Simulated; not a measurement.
# V8In5, a composed functional: a self-consistent calculation at fixed positions

Program: an electronic-structure code (development build), plane waves with its own PAW datasets. The cell is a known structure type with other elements put in, at an estimated volume. It was generated, and needn't be a real material.

## Input

Lengths are in Å, energies in eV and positions fractional. Keys for the starting density, mixing and convergence are left out.

```yaml
crystal:
  lattice:
    - [9.829539, 0.0, 0.0]
    - [0.0, 3.355714, 0.0]
    - [-2.292308, 0.0, 6.440402]
  atoms:
    - { symbol: V, position: [0.4977, 0.5, 0.1232] }
    - { symbol: In, position: [0.3716, 0.5, 0.6553] }
    - { symbol: V, position: [0.7805, 0.5, 0.6113] }
    - { symbol: V, position: [0.5706, 0.0, 0.7939] }
    - { symbol: In, position: [0.7858, 0.5, 0.9813] }
    - { symbol: V, position: [0.0529, 0.5, 0.3937] }
    - { symbol: In, position: [0.9856, 0.0, 0.6236] }
    - { symbol: V, position: [0.3061, 0.0, 0.3569] }
    - { symbol: V, position: [0.7806, 0.0, 0.239] }
    - { symbol: V, position: [0.2468, 0.0, 0.7931] }
    - { symbol: In, position: [0.5831, 0.0, 0.4301] }
    - { symbol: In, position: [0.209, 0.5, 0.0659] }
    - { symbol: V, position: [0.0, 0.0, 0.0] }
kpoints:
  mp_grid: { grid: [2, 5, 3], shift: [0.0, 0.5, 0.5] }
magnetization:
  spin_polarized: false
scf:
  occupations: { method: fermi_dirac, width: 0.0166 }
  lower_state_search: "off"
hamiltonian:
  pseudopotentials: { kind: paw }
  xc: { exchange: { b88: 0.48, pbe: 0.52 }, correlation: pbe }
basis:
  ecutwfc: 420
```

## Result

- Free energy: -51345.9138 eV per cell, -3949.6857 eV per atom (its zero depends on the PAW datasets)
- Energy extrapolated to zero smearing: -51345.9042 eV per cell
- Valence electrons: 169
- k-points at the start of the run: 12
- Spin: not polarised

Electrons near each atom are the smooth valence density's integral over a sphere (radii in Å: V 1.40, In 1.40). The spheres may overlap, only waves up to 11 Å⁻¹ are summed, and the values aren't ionic charges.

| Atom | Electrons |
|---|---|
| V 1 | 11.96 |
| In 2 | 12.18 |
| V 3 | 12.28 |
| V 4 | 12.29 |
| In 5 | 12.11 |
| V 6 | 12.01 |
| In 7 | 12.13 |
| V 8 | 12.30 |
| V 9 | 12.24 |
| V 10 | 12.41 |
| In 11 | 12.08 |
| In 12 | 12.06 |
| V 13 | 12.23 |

Long-wave Fourier components of the smooth valence density, as its integral over the cell times exp(-iG·r), in electrons:

| h k l | d, Å | Re | Im |
|---|---|---|---|
| 1 0 0 | 9.261 | 0.19 | -0.12 |
| 0 0 1 | 6.440 | -1.33 | 3.14 |
| 1 0 -1 | 6.386 | 1.03 | 1.10 |
| 2 0 0 | 4.630 | -5.42 | 2.53 |
| 1 0 1 | 4.612 | 4.70 | -1.77 |
| 2 0 -1 | 4.552 | -1.45 | -3.64 |
| 1 0 -2 | 3.418 | 10.2 | 7.29 |
| 0 1 0 | 3.356 | 9.87 | 0.00 |
| 2 0 1 | 3.275 | -7.57 | -2.65 |
| 3 0 -1 | 3.239 | -11.1 | -2.74 |
| 0 0 2 | 3.220 | 2.34 | -5.80 |
| 2 0 -2 | 3.193 | -5.24 | -3.77 |
| 1 1 0 | 3.155 | 1.20 | 0.14 |
| 1 -1 0 | 3.155 | 1.20 | 0.14 |

This state isn't known to be the ground state.
